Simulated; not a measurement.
# BiO6, r2SCAN: a self-consistent calculation at fixed positions

Program: an electronic-structure code (development build), plane waves with its own PAW datasets. The system is an isolated atom, molecule or cluster in a periodic box.

## Input

Lengths are in Å, energies in eV and positions fractional. Keys for the starting density, mixing and convergence are left out.

```yaml
crystal:
  lattice:
    - [10.260169, 0.0, 0.0]
    - [0.0, 10.809918, 0.0]
    - [0.0, 0.0, 11.357207]
  atoms:
    - { symbol: Bi, position: [0.500784401, 0.499194084, 0.497757267], spin: 0.1429 }
    - { symbol: O, position: [0.541046614, 0.582337544, 0.366816704], spin: 0.1429 }
    - { symbol: O, position: [0.627854532, 0.579324238, 0.574951525], spin: 0.1429 }
    - { symbol: O, position: [0.455984935, 0.423033272, 0.633183296], spin: 0.1429 }
    - { symbol: O, position: [0.372145468, 0.417887813, 0.420191293], spin: 0.1429 }
    - { symbol: O, position: [0.615359869, 0.378360605, 0.461184821], spin: 0.1429 }
    - { symbol: O, position: [0.388595269, 0.621639395, 0.534972914], spin: 0.1429 }
kpoints:
  mp_grid: { grid: [1, 1, 1], shift: [0.0, 0.0, 0.0] }
magnetization:
  spin_polarized: true
scf:
  occupations: { method: fermi_dirac }
hamiltonian:
  pseudopotentials: { kind: paw }
  xc: r2scan
basis:
  ecutwfc: 500
```

## Result

- Free energy: -15791.6744 eV per cell, -2255.9535 eV per atom (its zero depends on the PAW datasets)
- Energy extrapolated to zero smearing: -15791.5995 eV per cell
- Valence electrons: 51
- k-points at the start of the run: 1
- Spin: collinear
- Total spin moment of the cell: about 7.0 μB

Electrons near each atom are the smooth valence density's integral over a sphere (radii in Å: Bi 1.40, O 0.95). The spheres may overlap, only waves up to 11 Å⁻¹ are summed, and the values aren't ionic charges. The spin moments are the program's own, from other spheres that don't overlap.

| Atom | Electrons | Spin moment, μB |
|---|---|---|
| Bi 1 | 15.67 | 0.13 |
| O 2 | 5.57 | 0.90 |
| O 3 | 5.51 | 1.02 |
| O 4 | 5.54 | 0.93 |
| O 5 | 5.49 | 1.03 |
| O 6 | 5.51 | 1.00 |
| O 7 | 5.51 | 1.01 |

Long-wave Fourier components of the smooth valence density, as its integral over the cell times exp(-iG·r), in electrons:

| h k l | d, Å | Re | Im |
|---|---|---|---|
| 0 0 1 | 11.357 | -43.7 | -0.49 |
| 0 1 0 | 10.810 | -42.9 | 0.04 |
| 1 0 0 | 10.260 | -42.1 | 0.07 |
| 0 1 1 | 7.830 | 36.4 | 0.27 |
| 0 1 -1 | 7.830 | 37.0 | -0.37 |
| 1 0 1 | 7.613 | 36.0 | 0.25 |
| 1 0 -1 | 7.613 | 35.7 | -0.53 |
| 1 1 0 | 7.442 | 35.5 | -0.20 |
| 1 -1 0 | 7.442 | 36.1 | 0.09 |
| 1 1 1 | 6.225 | -31.6 | 0.00 |
| 1 1 -1 | 6.225 | -30.3 | 0.50 |
| 1 -1 1 | 6.225 | -29.0 | -0.26 |
| 1 -1 -1 | 6.225 | -30.9 | 0.26 |
| 0 0 2 | 5.679 | 26.6 | 0.77 |

This state isn't known to be the ground state.
